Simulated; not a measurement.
# KH2, revPBE0: a self-consistent calculation at fixed positions

Program: an electronic-structure code (development build), plane waves with its own PAW datasets. The system is an isolated atom, molecule or cluster in a periodic box.

## Input

Lengths are in Å, energies in eV and positions fractional. Keys for the starting density, mixing and convergence are left out.

```yaml
crystal:
  lattice:
    - [13.527863, 0.0, 0.0]
    - [0.0, 13.527863, 0.0]
    - [0.0, 0.0, 13.527863]
  atoms:
    - { symbol: K, position: [0.5, 0.5, 0.5] }
    - { symbol: H, position: [0.5, 0.5, 0.668558447] }
    - { symbol: H, position: [0.5, 0.5, 0.331441553] }
kpoints:
  mp_grid: { grid: [1, 1, 1], shift: [0, 0, 0] }
magnetization:
  spin_polarized: true
scf:
  occupations: { method: fermi_dirac }
hamiltonian:
  pseudopotentials: { kind: paw }
  xc: revpbe0
basis:
  ecutwfc: 420
```

## Result

- Free energy: -1569.9970 eV per cell, -523.3323 eV per atom (its zero depends on the PAW datasets)
- Energy extrapolated to zero smearing: -1569.9967 eV per cell
- Valence electrons: 11
- k-points at the start of the run: 1
- Spin: collinear
- Total spin moment of the cell: about -1.0 μB

Electrons near each atom are the smooth valence density's integral over a sphere (radii in Å: K 1.40, H 0.66). The spheres may overlap, only waves up to 11 Å⁻¹ are summed, and the values aren't ionic charges. The spin moments are the program's own, from other spheres that don't overlap.

| Atom | Electrons | Spin moment, μB |
|---|---|---|
| K 1 | 7.85 | -0.02 |
| H 2 | 0.54 | -0.40 |
| H 3 | 0.54 | -0.40 |

Long-wave Fourier components of the smooth valence density, as its integral over the cell times exp(-iG·r), in electrons:

| h k l | d, Å | Re | Im |
|---|---|---|---|
| 0 0 1 | 13.528 | -9.33 | 0.00 |
| 0 1 0 | 13.528 | -10.7 | 0.00 |
| 1 0 0 | 13.528 | -10.7 | 0.00 |
| 0 1 1 | 9.566 | 9.09 | 0.00 |
| 0 1 -1 | 9.566 | 9.09 | 0.00 |
| 1 0 1 | 9.566 | 9.09 | 0.00 |
| 1 0 -1 | 9.566 | 9.09 | 0.00 |
| 1 1 0 | 9.566 | 10.4 | 0.00 |
| 1 -1 0 | 9.566 | 10.4 | 0.00 |
| 1 1 1 | 7.810 | -8.85 | 0.00 |
| 1 1 -1 | 7.810 | -8.85 | 0.00 |
| 1 -1 1 | 7.810 | -8.85 | 0.00 |
| 1 -1 -1 | 7.810 | -8.85 | 0.00 |
| 0 0 2 | 6.764 | 6.18 | 0.00 |

This state isn't known to be the ground state.
